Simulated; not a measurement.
# Gd2Cs2Zn2Se6S, PBE: a self-consistent calculation at fixed positions

Program: an electronic-structure code (development build), plane waves with its own PAW datasets. The cell is a crystal's, with a point defect. It was generated, and needn't be a real material.

## Input

Lengths are in Å, energies in eV and positions fractional. Keys for the starting density, mixing and convergence are left out.

```yaml
crystal:
  lattice:
    - [4.17656, -0.007699, -0.019051]
    - [2.102525, -7.762066, -0.06319]
    - [0.049671, -0.07562, -10.869699]
  atoms:
    - { symbol: Gd, position: [0.001232, 0.993016, 0.012899] }
    - { symbol: Gd, position: [0.979091, 0.002605, 0.505732] }
    - { symbol: Cs, position: [0.743647, 0.509267, 0.755454] }
    - { symbol: Cs, position: [0.24765, 0.492939, 0.246917] }
    - { symbol: Zn, position: [0.447959, 0.065231, 0.752983] }
    - { symbol: Zn, position: [0.553673, 0.906231, 0.236676] }
    - { symbol: Se, position: [0.377847, 0.244867, 0.950844] }
    - { symbol: Se, position: [0.639779, 0.750007, 0.445138] }
    - { symbol: Se, position: [0.634077, 0.751385, 0.061012] }
    - { symbol: Se, position: [0.357483, 0.240814, 0.541138] }
    - { symbol: Se, position: [0.068333, 0.880606, 0.755526] }
    - { symbol: Se, position: [0.967874, 0.115194, 0.24019] }
    - { symbol: S, position: [0.960401, 0.392105, 0.512174] }
kpoints:
  mp_grid: { grid: [5, 3, 2], shift: [0.5, 0.5, 0.0] }
magnetization:
  spin_polarized: false
scf:
  occupations: { method: fermi_dirac }
  lower_state_search: "off"
hamiltonian:
  pseudopotentials: { kind: paw }
  xc: pbe
basis:
  ecutwfc: 420
```

## Result

- Free energy: -70358.5685 eV per cell, -5412.1976 eV per atom (its zero depends on the PAW datasets)
- Energy extrapolated to zero smearing: -70357.7156 eV per cell
- Valence electrons: 180
- k-points at the start of the run: 16
- Spin: not polarised

Electrons near each atom are the smooth valence density's integral over a sphere (radii in Å: Gd 1.40, Cs 1.40, Zn 1.40, Se 1.40, S 1.32). The spheres may overlap, only waves up to 11 Å⁻¹ are summed, and the values aren't ionic charges.

| Atom | Electrons |
|---|---|
| Gd 1 | 15.89 |
| Gd 2 | 15.87 |
| Cs 3 | 6.73 |
| Cs 4 | 6.70 |
| Zn 5 | 11.23 |
| Zn 6 | 11.37 |
| Se 7 | 15.02 |
| Se 8 | 15.05 |
| Se 9 | 15.17 |
| Se 10 | 15.82 |
| Se 11 | 15.11 |
| Se 12 | 15.11 |
| S 13 | 6.05 |

Long-wave Fourier components of the smooth valence density, as its integral over the cell times exp(-iG·r), in electrons:

| h k l | d, Å | Re | Im |
|---|---|---|---|
| 0 0 1 | 10.869 | -2.89 | -2.70 |
| 0 1 0 | 7.758 | 56.8 | -0.61 |
| 0 1 1 | 6.356 | 14.1 | 4.07 |
| 0 1 -1 | 6.273 | -3.75 | 3.99 |
| 0 0 2 | 5.434 | 17.5 | -5.59 |
| 0 1 2 | 4.480 | -0.34 | -11.2 |
| 0 1 -2 | 4.422 | -2.58 | -1.79 |
| 1 1 0 | 4.037 | -11.6 | -5.46 |
| 1 0 0 | 4.029 | 1.44 | 0.53 |
| 0 2 0 | 3.879 | -2.74 | 4.01 |
| 1 1 1 | 3.799 | -10.6 | 4.29 |
| 1 0 1 | 3.784 | 12.2 | -2.10 |
| 1 0 -1 | 3.772 | -21.1 | -1.28 |
| 1 1 -1 | 3.769 | 18.4 | 0.98 |

This state isn't known to be the ground state.
